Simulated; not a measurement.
# BaMg2Li2Ge2O, PBEsol: a self-consistent calculation at fixed positions

Program: an electronic-structure code (development build), plane waves with its own PAW datasets. The cell is a crystal's, with a point defect. It was generated, and needn't be a real material.

## Input

Lengths are in Å, energies in eV and positions fractional. Keys for the starting density, mixing and convergence are left out.

```yaml
crystal:
  lattice:
    - [4.653289, 0.073163, 0.014876]
    - [-2.263283, 3.878117, -0.071883]
    - [-0.014106, -2.750539, 8.981445]
  atoms:
    - { symbol: Ba, position: [0.996008, 0.001215, 0.002223] }
    - { symbol: Mg, position: [0.869782, 0.729802, 0.592746] }
    - { symbol: Mg, position: [0.140371, 0.279688, 0.409403] }
    - { symbol: Li, position: [0.429546, 0.858744, 0.289562] }
    - { symbol: Li, position: [0.574677, 0.142695, 0.710933] }
    - { symbol: Ge, position: [0.761524, 0.518454, 0.272234] }
    - { symbol: Ge, position: [0.242553, 0.484186, 0.72851] }
    - { symbol: O, position: [0.433904, 0.271962, 0.563397] }
kpoints:
  mp_grid: { grid: [5, 5, 2], shift: [0.0, 0.5, 0.5] }
magnetization:
  spin_polarized: false
scf:
  occupations: { method: fermi_dirac }
  lower_state_search: "off"
hamiltonian:
  pseudopotentials: { kind: paw }
  xc: pbesol
basis:
  ecutwfc: 420
```

## Result

- Free energy: -19163.8482 eV per cell, -2395.4810 eV per atom (its zero depends on the PAW datasets)
- Energy extrapolated to zero smearing: -19163.8212 eV per cell
- Valence electrons: 70
- k-points at the start of the run: 25
- Spin: not polarised

Electrons near each atom are the smooth valence density's integral over a sphere (radii in Å: Ba 1.40, Mg 1.40, Li 1.40, Ge 1.40, O 0.95). The spheres may overlap, only waves up to 11 Å⁻¹ are summed, and the values aren't ionic charges.

| Atom | Electrons |
|---|---|
| Ba 1 | 7.35 |
| Mg 2 | 9.13 |
| Mg 3 | 9.13 |
| Li 4 | 2.80 |
| Li 5 | 3.27 |
| Ge 6 | 12.92 |
| Ge 7 | 13.02 |
| O 8 | 5.67 |

Long-wave Fourier components of the smooth valence density, as its integral over the cell times exp(-iG·r), in electrons:

| h k l | d, Å | Re | Im |
|---|---|---|---|
| 0 0 1 | 8.935 | -17.6 | 2.18 |
| 0 0 2 | 4.467 | -10.5 | -3.89 |
| 1 0 0 | 4.004 | 8.42 | -2.12 |
| 1 0 -1 | 3.893 | -13.1 | 4.13 |
| 0 1 -1 | 3.889 | 11.0 | 4.57 |
| 1 -1 0 | 3.889 | 14.9 | -4.21 |
| 1 -1 1 | 3.806 | -16.9 | 5.23 |
| 0 1 0 | 3.723 | -17.2 | -4.78 |
| 1 0 1 | 3.454 | 14.4 | 0.30 |
| 0 1 -2 | 3.427 | 12.5 | -3.55 |
| 1 -1 -1 | 3.366 | 5.86 | 3.02 |
| 1 0 -2 | 3.251 | 2.55 | -4.06 |
| 1 -1 2 | 3.211 | 2.99 | -4.35 |
| 0 1 1 | 3.112 | 7.16 | 4.11 |

This state isn't known to be the ground state.
